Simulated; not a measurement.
# TlHgN3O6, a composed functional: a self-consistent calculation at fixed positions

Program: an electronic-structure code (development build), plane waves with its own PAW datasets. The cell matches entry 1010351 of the Crystallography Open Database, at 0.970 times its volume per atom.

## Input

Lengths are in Å, energies in eV and positions fractional. Keys for the starting density, mixing and convergence are left out.

```yaml
crystal:
  lattice:
    - [5.331005, 0.0, 0.0]
    - [0.0, 5.331005, 0.0]
    - [0.0, 0.0, 5.331005]
  atoms:
    - { symbol: Tl, position: [0.0, 0.0, 0.0] }
    - { symbol: Hg, position: [0.5, 0.5, 0.5] }
    - { symbol: "N", position: [0.0, 0.5, 0.5] }
    - { symbol: "N", position: [0.5, 0.0, 0.5] }
    - { symbol: "N", position: [0.5, 0.5, 0.0] }
    - { symbol: O, position: [0.0, 0.24, 0.5] }
    - { symbol: O, position: [0.0, 0.76, 0.5] }
    - { symbol: O, position: [0.5, 0.0, 0.24] }
    - { symbol: O, position: [0.5, 0.0, 0.76] }
    - { symbol: O, position: [0.24, 0.5, 0.0] }
    - { symbol: O, position: [0.76, 0.5, 0.0] }
kpoints:
  mp_grid: { grid: [4, 4, 4], shift: [0.0, 0.0, 0.0] }
magnetization:
  spin_polarized: false
scf:
  occupations: { method: tetrahedron }
  lower_state_search: "off"
hamiltonian:
  pseudopotentials: { kind: paw }
  xc: { exchange: r2scan, correlation: pbe }
basis:
  ecutwfc: 500
```

## Result

- Free energy: -29820.8196 eV per cell, -2710.9836 eV per atom (its zero depends on the PAW datasets)
- Valence electrons: 84
- k-points at the start of the run: 11
- Spin: not polarised

Electrons near each atom are the smooth valence density's integral over a sphere (radii in Å: Tl 1.40, Hg 1.40, N 1.02, O 0.95). The spheres may overlap, only waves up to 11 Å⁻¹ are summed, and the values aren't ionic charges.

| Atom | Electrons |
|---|---|
| Tl 1 | 11.09 |
| Hg 2 | 18.48 |
| N 3 | 5.15 |
| N 4 | 5.15 |
| N 5 | 5.15 |
| O 6 | 5.60 |
| O 7 | 5.60 |
| O 8 | 5.60 |
| O 9 | 5.60 |
| O 10 | 5.60 |
| O 11 | 5.60 |

Long-wave Fourier components of the smooth valence density, as its integral over the cell times exp(-iG·r), in electrons:

| h k l | d, Å | Re | Im |
|---|---|---|---|
| 0 0 1 | 5.331 | -10.2 | 0.00 |
| 0 1 0 | 5.331 | -10.2 | 0.00 |
| 1 0 0 | 5.331 | -10.2 | 0.00 |
| 0 1 1 | 3.770 | 9.76 | 0.00 |
| 0 1 -1 | 3.770 | 9.76 | 0.00 |
| 1 0 1 | 3.770 | 9.76 | 0.00 |
| 1 0 -1 | 3.770 | 9.76 | 0.00 |
| 1 1 0 | 3.770 | 9.76 | 0.00 |
| 1 -1 0 | 3.770 | 9.76 | 0.00 |
| 1 1 1 | 3.078 | 2.09 | 0.00 |
| 1 1 -1 | 3.078 | 2.09 | 0.00 |
| 1 -1 1 | 3.078 | 2.09 | 0.00 |
| 1 -1 -1 | 3.078 | 2.09 | 0.00 |
| 0 0 2 | 2.666 | 33.3 | 0.00 |

This state isn't known to be the ground state.
